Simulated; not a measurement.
# ErRh, ωPBEh: a self-consistent calculation at fixed positions

Program: an electronic-structure code (development build), plane waves with its own PAW datasets. The cell is a known structure type with other elements put in, at an estimated volume. It was generated, and needn't be a real material.

## Input

Lengths are in Å, energies in eV and positions fractional. Keys for the starting density, mixing and convergence are left out.

```yaml
crystal:
  lattice:
    - [0.0, 2.724934, 2.724934]
    - [2.724934, 0.0, 2.724934]
    - [2.724934, 2.724934, 0.0]
  atoms:
    - { symbol: Er, position: [0.0, 0.0, 0.0] }
    - { symbol: Rh, position: [0.5, 0.5, 0.5] }
kpoints:
  mp_grid: { grid: [3, 3, 3], shift: [0, 0, 0] }
magnetization:
  spin_polarized: false
scf:
  occupations: { method: methfessel_paxton, width: 0.1863 }
hamiltonian:
  pseudopotentials: { kind: paw }
  xc: wpbeh
basis:
  ecutwfc: 420
```

## Result

The hybrid ran on the mesh above. Its free energy and density were then corrected to a 6×6×6 mesh, by adding the change that a PBE run showed between the two meshes.

- Free energy: -18478.8368 eV per cell, -9239.4184 eV per atom (its zero depends on the PAW datasets)
- Valence electrons: 39
- Spin: not polarised

Electrons near each atom are the smooth valence density's integral over a sphere (radii in Å: Er 1.40, Rh 1.40). The spheres may overlap, only waves up to 11 Å⁻¹ are summed, and the values aren't ionic charges.

| Atom | Electrons |
|---|---|
| Er 1 | 20.29 |
| Rh 2 | 16.43 |

Long-wave Fourier components of the smooth valence density, as the integral over the cell of the density times exp(-iG·r), in electrons:

| h k l | d, Å | Re | Im |
|---|---|---|---|
| 1 1 1 | 3.147 | 3.80 | 0.00 |
| 0 0 1 | 3.147 | 3.80 | 0.00 |
| 0 1 0 | 3.147 | 3.80 | 0.00 |
| 1 0 0 | 3.147 | 3.80 | 0.00 |
| 0 1 1 | 2.725 | 23.6 | 0.00 |
| 1 0 1 | 2.725 | 23.6 | 0.00 |
| 1 1 0 | 2.725 | 23.6 | 0.00 |
| 0 1 -1 | 1.927 | 16.2 | 0.00 |
| 1 0 -1 | 1.927 | 16.2 | 0.00 |
| 1 1 2 | 1.927 | 16.2 | 0.00 |
| 1 2 1 | 1.927 | 16.2 | 0.00 |
| 1 -1 0 | 1.927 | 16.2 | 0.00 |
| 2 1 1 | 1.927 | 16.2 | 0.00 |
| 0 1 2 | 1.643 | 3.20 | 0.00 |

A later search on this cell and these settings reached a lower state, so the state above isn't the ground state. Spin polarisation was switched off, and a magnetic state may lie much lower.
